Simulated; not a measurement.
# Ga4Ir4Ca2, r2SCAN: a self-consistent calculation at fixed positions

Program: an electronic-structure code (development build), plane waves with its own PAW datasets. The cell is a known structure type with other elements put in, at an estimated volume. It was generated, and needn't be a real material.

## Input

Lengths are in Å, energies in eV and positions fractional. Keys for the starting density, mixing and convergence are left out.

```yaml
crystal:
  lattice:
    - [0.0, 5.167471, 3.280677]
    - [0.0, -5.167471, 3.280677]
    - [5.988059, 0.0, -3.280677]
  atoms:
    - { symbol: Ga, position: [0.3202, 0.6798, 0.0] }
    - { symbol: Ga, position: [0.6798, 0.3202, 0.0] }
    - { symbol: Ga, position: [0.4298, 0.5702, 0.5] }
    - { symbol: Ga, position: [0.0702, 0.9298, 0.5] }
    - { symbol: Ir, position: [0.371, 0.371, 0.742] }
    - { symbol: Ir, position: [0.629, 0.629, 0.258] }
    - { symbol: Ir, position: [0.379, 0.879, 0.758] }
    - { symbol: Ir, position: [0.121, 0.621, 0.242] }
    - { symbol: Ca, position: [0.0, 0.0, 0.0] }
    - { symbol: Ca, position: [0.75, 0.25, 0.5] }
kpoints:
  mp_grid: { grid: [4, 4, 3], shift: [0.0, 0.0, 0.0] }
magnetization:
  spin_polarized: false
scf:
  occupations: { method: methfessel_paxton, width: 0.2847 }
  lower_state_search: "off"
hamiltonian:
  pseudopotentials: { kind: paw }
  xc: r2scan
basis:
  ecutwfc: 500
```

## Result

- Free energy: -66604.2021 eV per cell, -6660.4202 eV per atom (its zero depends on the PAW datasets)
- Energy extrapolated to zero smearing: -66604.2075 eV per cell
- Valence electrons: 140
- k-points at the start of the run: 17
- Spin: not polarised

Electrons near each atom are the smooth valence density's integral over a sphere (radii in Å: Ga 1.40, Ir 1.40, Ca 1.40). The spheres may overlap, only waves up to 11 Å⁻¹ are summed, and the values aren't ionic charges.

| Atom | Electrons |
|---|---|
| Ga 1 | 12.82 |
| Ga 2 | 12.82 |
| Ga 3 | 12.82 |
| Ga 4 | 12.82 |
| Ir 5 | 16.20 |
| Ir 6 | 16.20 |
| Ir 7 | 16.20 |
| Ir 8 | 16.20 |
| Ca 9 | 8.26 |
| Ca 10 | 8.26 |

Long-wave Fourier components of the smooth valence density, as its integral over the cell times exp(-iG·r), in electrons:

| h k l | d, Å | Re | Im |
|---|---|---|---|
| 0 1 0 | 5.028 | -21.2 | 21.2 |
| 0 1 -1 | 5.028 | -21.2 | -21.2 |
| 1 0 0 | 5.028 | -21.2 | -21.2 |
| 1 0 -1 | 5.028 | -21.2 | 21.2 |
| 1 -1 1 | 3.912 | -15.5 | 0.00 |
| 1 -1 -1 | 3.912 | -15.5 | 0.00 |
| 0 1 1 | 3.239 | 14.2 | 14.2 |
| 0 1 -2 | 3.239 | 14.2 | -14.2 |
| 1 0 1 | 3.239 | 14.2 | -14.2 |
| 1 0 -2 | 3.239 | 14.2 | 14.2 |
| 0 0 2 | 2.994 | 8.01 | 0.00 |
| 1 -2 0 | 2.956 | 9.34 | -9.34 |
| 1 -2 1 | 2.956 | 9.33 | 9.33 |
| 2 -1 0 | 2.956 | 9.34 | -9.34 |

This state isn't known to be the ground state.
